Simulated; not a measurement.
# F6CoRb2, a composed functional: a self-consistent calculation at fixed positions

Program: an electronic-structure code (development build), plane waves with its own PAW datasets. The cell is a known structure type with other elements put in, at an estimated volume. It was generated, and needn't be a real material.

## Input

Lengths are in Å, energies in eV and positions fractional. Keys for the starting density, mixing and convergence are left out.

```yaml
crystal:
  lattice:
    - [0.0, 4.27011482, 4.27011482]
    - [4.27011482, 0.0, 4.27011482]
    - [4.27011482, 4.27011482, 0.0]
  atoms:
    - { symbol: F, position: [0.798, 0.202, 0.202] }
    - { symbol: F, position: [0.202, 0.798, 0.202] }
    - { symbol: F, position: [0.202, 0.798, 0.798] }
    - { symbol: F, position: [0.798, 0.202, 0.798] }
    - { symbol: F, position: [0.202, 0.202, 0.798] }
    - { symbol: F, position: [0.798, 0.798, 0.202] }
    - { symbol: Co, position: [0.0, 0.0, 0.0] }
    - { symbol: Rb, position: [0.25, 0.25, 0.25] }
    - { symbol: Rb, position: [0.75, 0.75, 0.75] }
kpoints:
  mp_grid: { grid: [4, 4, 4], shift: [0.0, 0.0, 0.0] }
magnetization:
  spin_polarized: false
scf:
  occupations: { method: fermi_dirac }
  lower_state_search: "off"
hamiltonian:
  pseudopotentials: { kind: paw }
  xc:
    exchange: { pbe: { weight: 1.0, kappa: 0.844, mu: 0.1521 } }
    correlation: lyp
basis:
  ecutwfc: 420
```

## Result

- Free energy: -16377.3826 eV per cell, -1819.7092 eV per atom (its zero depends on the PAW datasets)
- Energy extrapolated to zero smearing: -16377.2498 eV per cell
- Valence electrons: 77
- k-points at the start of the run: 8
- Spin: not polarised

Electrons near each atom are the smooth valence density's integral over a sphere (radii in Å: F 0.96, Co 1.39, Rb 1.40). The spheres may overlap, only waves up to 11 Å⁻¹ are summed, and the values aren't ionic charges.

| Atom | Electrons |
|---|---|
| F 1 | 6.73 |
| F 2 | 6.73 |
| F 3 | 6.73 |
| F 4 | 6.73 |
| F 5 | 6.73 |
| F 6 | 6.73 |
| Co 7 | 20.13 |
| Rb 8 | 7.45 |
| Rb 9 | 7.45 |

Long-wave Fourier components of the smooth valence density, as its integral over the cell times exp(-iG·r), in electrons:

| h k l | d, Å | Re | Im |
|---|---|---|---|
| 0 0 1 | 4.931 | 26.1 | 0.00 |
| 0 1 0 | 4.931 | 26.1 | 0.00 |
| 1 0 0 | 4.931 | 26.1 | 0.00 |
| 1 1 1 | 4.931 | 26.1 | 0.00 |
| 0 1 1 | 4.270 | 17.0 | 0.00 |
| 1 0 1 | 4.270 | 17.0 | 0.00 |
| 1 1 0 | 4.270 | 17.0 | 0.00 |
| 0 1 -1 | 3.019 | 13.6 | 0.00 |
| 1 0 -1 | 3.019 | 13.6 | 0.00 |
| 1 1 2 | 3.019 | 13.6 | 0.00 |
| 1 2 1 | 3.019 | 13.6 | 0.00 |
| 1 -1 0 | 3.019 | 13.6 | 0.00 |
| 2 1 1 | 3.019 | 13.6 | 0.00 |
| 0 1 2 | 2.575 | 9.36 | 0.00 |

This state isn't known to be the ground state.
